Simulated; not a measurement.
# Bi2Te4B, PBE: a self-consistent calculation at fixed positions

Program: an electronic-structure code (development build), plane waves with its own PAW datasets. The cell is a crystal's, with a point defect. It was generated, and needn't be a real material.

## Input

Lengths are in Å, energies in eV and positions fractional. Keys for the starting density, mixing and convergence are left out.

```yaml
crystal:
  lattice:
    - [4.242875, -0.001169, -0.002468]
    - [-2.12245, 3.674851, 0.001976]
    - [-2.12931, 1.227957, 12.950551]
  atoms:
    - { symbol: Bi, position: [0.305837, 0.723693, 0.863365] }
    - { symbol: Te, position: [0.69825, 0.288246, 0.134822] }
    - { symbol: Bi, position: [0.434206, 0.574533, 0.280387] }
    - { symbol: Te, position: [0.586526, 0.458065, 0.725457] }
    - { symbol: B, position: [0.005895, 0.010795, 0.999421] }
    - { symbol: Te, position: [0.144524, 0.867413, 0.405732] }
    - { symbol: Te, position: [0.835857, 0.112153, 0.586755] }
kpoints:
  mp_grid: { grid: [5, 5, 2], shift: [0.0, 0.0, 0.0] }
magnetization:
  spin_polarized: false
scf:
  occupations: { method: fermi_dirac, width: 0.1383 }
  lower_state_search: "off"
hamiltonian:
  pseudopotentials: { kind: paw }
  xc: pbe
basis:
  ecutwfc: 420
```

## Result

- Free energy: -52865.0092 eV per cell, -7552.1442 eV per atom (its zero depends on the PAW datasets)
- Energy extrapolated to zero smearing: -52864.8953 eV per cell
- Valence electrons: 97
- k-points at the start of the run: 26
- Spin: not polarised

Electrons near each atom are the smooth valence density's integral over a sphere (radii in Å: Bi 1.40, Te 1.40, B 1.15). The spheres may overlap, only waves up to 11 Å⁻¹ are summed, and the values aren't ionic charges.

| Atom | Electrons |
|---|---|
| Bi 1 | 12.77 |
| Te 2 | 14.02 |
| Bi 3 | 12.84 |
| Te 4 | 14.06 |
| B 5 | 2.02 |
| Te 6 | 14.11 |
| Te 7 | 14.04 |

Long-wave Fourier components of the smooth valence density, as its integral over the cell times exp(-iG·r), in electrons:

| h k l | d, Å | Re | Im |
|---|---|---|---|
| 0 0 1 | 12.949 | -8.62 | -0.15 |
| 0 0 2 | 6.474 | -14.4 | -0.22 |
| 0 0 3 | 4.316 | -2.66 | -2.60 |
| 1 -1 -1 | 3.659 | -4.49 | -3.51 |
| 0 1 0 | 3.658 | -5.78 | 1.05 |
| 1 0 0 | 3.657 | -10.7 | 3.95 |
| 0 1 1 | 3.611 | -10.8 | -3.16 |
| 1 -1 0 | 3.610 | -5.89 | -1.70 |
| 1 0 -1 | 3.610 | -5.59 | 1.38 |
| 1 -1 -2 | 3.439 | -13.7 | 0.85 |
| 0 1 -1 | 3.436 | -10.9 | -0.89 |
| 1 0 1 | 3.435 | -14.0 | -1.34 |
| 0 1 2 | 3.322 | -8.77 | -0.92 |
| 1 0 -2 | 3.322 | -13.0 | -1.92 |

This state isn't known to be the ground state.
